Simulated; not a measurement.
# Ca12Au24, a composed functional: a self-consistent calculation at fixed positions

Program: an electronic-structure code (development build), plane waves with its own PAW datasets. The cell is a slab in vacuum. It was generated, and needn't be a real material.

## Input

Lengths are in Å, energies in eV and positions fractional. Keys for the starting density, mixing and convergence are left out.

```yaml
crystal:
  lattice:
    - [4.593249, 0.0, 0.0]
    - [2.293034, 5.343549, 0.0]
    - [0.0, 0.0, 46.76170248]
  atoms:
    - { symbol: Ca, position: [0.190853, 0.599601, 0.25101018] }
    - { symbol: Ca, position: [0.755632, 0.454222, 0.3666572] }
    - { symbol: Ca, position: [0.330854, 0.297173, 0.47666542] }
    - { symbol: Ca, position: [0.874643, 0.202004, 0.59001937] }
    - { symbol: Ca, position: [0.452241, 0.005356, 0.70426633] }
    - { symbol: Ca, position: [0.985526, 0.92788, 0.81822732] }
    - { symbol: Ca, position: [0.332997, 0.260537, 0.18413504] }
    - { symbol: Ca, position: [0.932029, 0.159289, 0.29197301] }
    - { symbol: Ca, position: [0.463997, 0.975752, 0.41126928] }
    - { symbol: Ca, position: [0.014666, 0.902164, 0.52437146] }
    - { symbol: Ca, position: [0.584604, 0.75717, 0.63596834] }
    - { symbol: Ca, position: [0.120368, 0.573167, 0.75304786] }
    - { symbol: Au, position: [0.099303, 0.847543, 0.18177268] }
    - { symbol: Au, position: [0.609191, 0.746709, 0.29782497] }
    - { symbol: Au, position: [0.137202, 0.581231, 0.41159209] }
    - { symbol: Au, position: [0.768407, 0.453875, 0.52451182] }
    - { symbol: Au, position: [0.312277, 0.297345, 0.63785875] }
    - { symbol: Au, position: [0.86734, 0.142244, 0.74751433] }
    - { symbol: Au, position: [0.905326, 0.186914, 0.22960944] }
    - { symbol: Au, position: [0.46802, 0.096093, 0.34803023] }
    - { symbol: Au, position: [0.061766, 0.941928, 0.45980342] }
    - { symbol: Au, position: [0.595179, 0.822977, 0.57161785] }
    - { symbol: Au, position: [0.084256, 0.673802, 0.68544111] }
    - { symbol: Au, position: [0.696423, 0.518093, 0.79519582] }
    - { symbol: Au, position: [0.52824, 0.008916, 0.24938206] }
    - { symbol: Au, position: [0.007098, 0.87552, 0.3613114] }
    - { symbol: Au, position: [0.624628, 0.732663, 0.47185472] }
    - { symbol: Au, position: [0.160236, 0.589901, 0.58977638] }
    - { symbol: Au, position: [0.78392, 0.453764, 0.70063287] }
    - { symbol: Au, position: [0.300283, 0.336153, 0.81066916] }
    - { symbol: Au, position: [0.649306, 0.661867, 0.20296377] }
    - { symbol: Au, position: [0.230016, 0.517381, 0.31577033] }
    - { symbol: Au, position: [0.785746, 0.409327, 0.43388147] }
    - { symbol: Au, position: [0.289387, 0.296386, 0.54236507] }
    - { symbol: Au, position: [0.908515, 0.131984, 0.65386633] }
    - { symbol: Au, position: [0.530229, 0.946896, 0.7684826] }
kpoints:
  mp_grid: { grid: [4, 4, 1], shift: [0.0, 0.0, 0.0] }
magnetization:
  spin_polarized: false
scf:
  occupations: { method: fermi_dirac }
  lower_state_search: "off"
hamiltonian:
  pseudopotentials: { kind: paw }
  xc: { exchange: r2scan, correlation: pbe }
efield:
  axis: 3
  dipole_correction: true
basis:
  ecutwfc: 500
```

## Result

- Free energy: -337758.0454 eV per cell, -9382.1679 eV per atom (its zero depends on the PAW datasets)
- Energy extrapolated to zero smearing: -337757.8425 eV per cell
- Valence electrons: 576
- k-points at the start of the run: 10
- Spin: not polarised

Electrons near each atom are the smooth valence density's integral over a sphere (radii in Å: Ca 1.40, Au 1.40). The spheres may overlap, only waves up to 11 Å⁻¹ are summed, and the values aren't ionic charges.

| Atom | Electrons |
|---|---|
| Ca 1 | 8.40 |
| Ca 2 | 8.41 |
| Ca 3 | 8.45 |
| Ca 4 | 8.43 |
| Ca 5 | 8.45 |
| Ca 6 | 8.31 |
| Ca 7 | 8.35 |
| Ca 8 | 8.42 |
| Ca 9 | 8.43 |
| Ca 10 | 8.40 |
| Ca 11 | 8.42 |
| Ca 12 | 8.49 |
| Au 13 | 17.92 |
| Au 14 | 17.93 |
| Au 15 | 18.01 |
| Au 16 | 18.07 |
| Au 17 | 18.03 |
| Au 18 | 18.00 |
| Au 19 | 18.00 |
| Au 20 | 18.05 |
| Au 21 | 18.05 |
| Au 22 | 17.95 |
| Au 23 | 18.07 |
| Au 24 | 18.03 |
| Au 25 | 18.03 |
| Au 26 | 18.03 |
| Au 27 | 18.13 |
| Au 28 | 17.99 |
| Au 29 | 18.10 |
| Au 30 | 17.98 |
| Au 31 | 17.93 |
| Au 32 | 17.93 |
| Au 33 | 18.13 |
| Au 34 | 18.11 |
| Au 35 | 18.03 |
| Au 36 | 18.07 |

Long-wave Fourier components of the smooth valence density, as its integral over the cell times exp(-iG·r), in electrons:

| h k l | d, Å | Re | Im |
|---|---|---|---|
| 0 0 1 | 46.762 | -230 | 1.19 |
| 0 0 2 | 23.381 | -123 | -3.23 |
| 0 0 3 | 15.587 | -12.4 | -3.03 |
| 0 0 4 | 11.690 | 59.2 | 4.65 |
| 0 0 5 | 9.352 | 60.0 | -0.23 |
| 0 0 6 | 7.794 | 8.42 | 5.86 |
| 0 0 7 | 6.680 | -39.5 | -6.52 |
| 0 0 8 | 5.845 | -69.4 | 0.10 |
| 0 1 0 | 5.343 | -13.0 | 11.5 |
| 0 1 1 | 5.309 | 57.8 | -33.1 |
| 0 1 -1 | 5.309 | -17.9 | 18.4 |
| 0 1 2 | 5.209 | -32.3 | 6.05 |
| 0 1 -2 | 5.209 | -13.9 | 4.82 |
| 0 0 9 | 5.196 | 55.9 | -8.24 |

This state isn't known to be the ground state.
